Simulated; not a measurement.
# K2Se4Nb2, PBE: a self-consistent calculation at fixed positions

Program: an electronic-structure code (development build), plane waves with its own PAW datasets. The cell matches entry 1538427 of the Crystallography Open Database, at 1.010 times its volume per atom.

## Input

Lengths are in Å, energies in eV and positions fractional. Keys for the starting density, mixing and convergence are left out.

```yaml
crystal:
  lattice:
    - [3.491821, 0.0, 0.0]
    - [-1.74591, 3.024007, 0.0]
    - [0.0, 0.0, 17.09788]
  atoms:
    - { symbol: K, position: [0.0, 0.0, 0.0] }
    - { symbol: K, position: [0.0, 0.0, 0.5] }
    - { symbol: Se, position: [0.3333, 0.6667, 0.152] }
    - { symbol: Se, position: [0.6666, 0.3333, 0.652] }
    - { symbol: Se, position: [0.3333, 0.6667, 0.348] }
    - { symbol: Se, position: [0.6667, 0.3334, 0.848] }
    - { symbol: Nb, position: [0.0, 0.0, 0.25] }
    - { symbol: Nb, position: [0.0, 0.0, 0.75] }
kpoints:
  mp_grid: { grid: [6, 6, 1], shift: [0.0, 0.0, 0.0] }
magnetization:
  spin_polarized: false
scf:
  occupations: { method: fermi_dirac }
  lower_state_search: "off"
hamiltonian:
  pseudopotentials: { kind: paw }
  xc: pbe
basis:
  ecutwfc: 420
```

## Result

- Free energy: -34064.2013 eV per cell, -4258.0252 eV per atom (its zero depends on the PAW datasets)
- Energy extrapolated to zero smearing: -34064.1954 eV per cell
- Valence electrons: 108
- k-points at the start of the run: 13
- Spin: not polarised

Electrons near each atom are the smooth valence density's integral over a sphere (radii in Å: K 1.40, Se 1.40, Nb 1.40). The spheres may overlap, only waves up to 11 Å⁻¹ are summed, and the values aren't ionic charges.

| Atom | Electrons |
|---|---|
| K 1 | 7.88 |
| K 2 | 7.88 |
| Se 3 | 15.19 |
| Se 4 | 15.19 |
| Se 5 | 15.19 |
| Se 6 | 15.19 |
| Nb 7 | 11.38 |
| Nb 8 | 11.38 |

Long-wave Fourier components of the smooth valence density, as its integral over the cell times exp(-iG·r), in electrons:

| h k l | d, Å | Re | Im |
|---|---|---|---|
| 0 0 2 | 8.549 | -27.7 | 0.00 |
| 0 0 4 | 4.274 | -9.82 | 0.00 |
| 1 0 0 | 3.024 | 1.90 | 0.00 |
| 0 1 0 | 3.024 | 1.90 | 0.00 |
| 1 -1 0 | 3.024 | 1.90 | -0.01 |
| 1 0 1 | 2.978 | -30.7 | 0.00 |
| 1 0 -1 | 2.978 | 30.7 | 0.01 |
| 0 1 1 | 2.978 | 30.7 | 0.00 |
| 0 1 -1 | 2.978 | -30.7 | 0.01 |
| 1 -1 1 | 2.978 | 30.7 | 0.01 |
| 1 -1 -1 | 2.978 | -30.7 | -0.01 |
| 1 0 2 | 2.851 | 3.92 | 0.01 |
| 1 0 -2 | 2.851 | 3.92 | 0.00 |
| 0 1 2 | 2.851 | 3.92 | -0.01 |

This state isn't known to be the ground state.
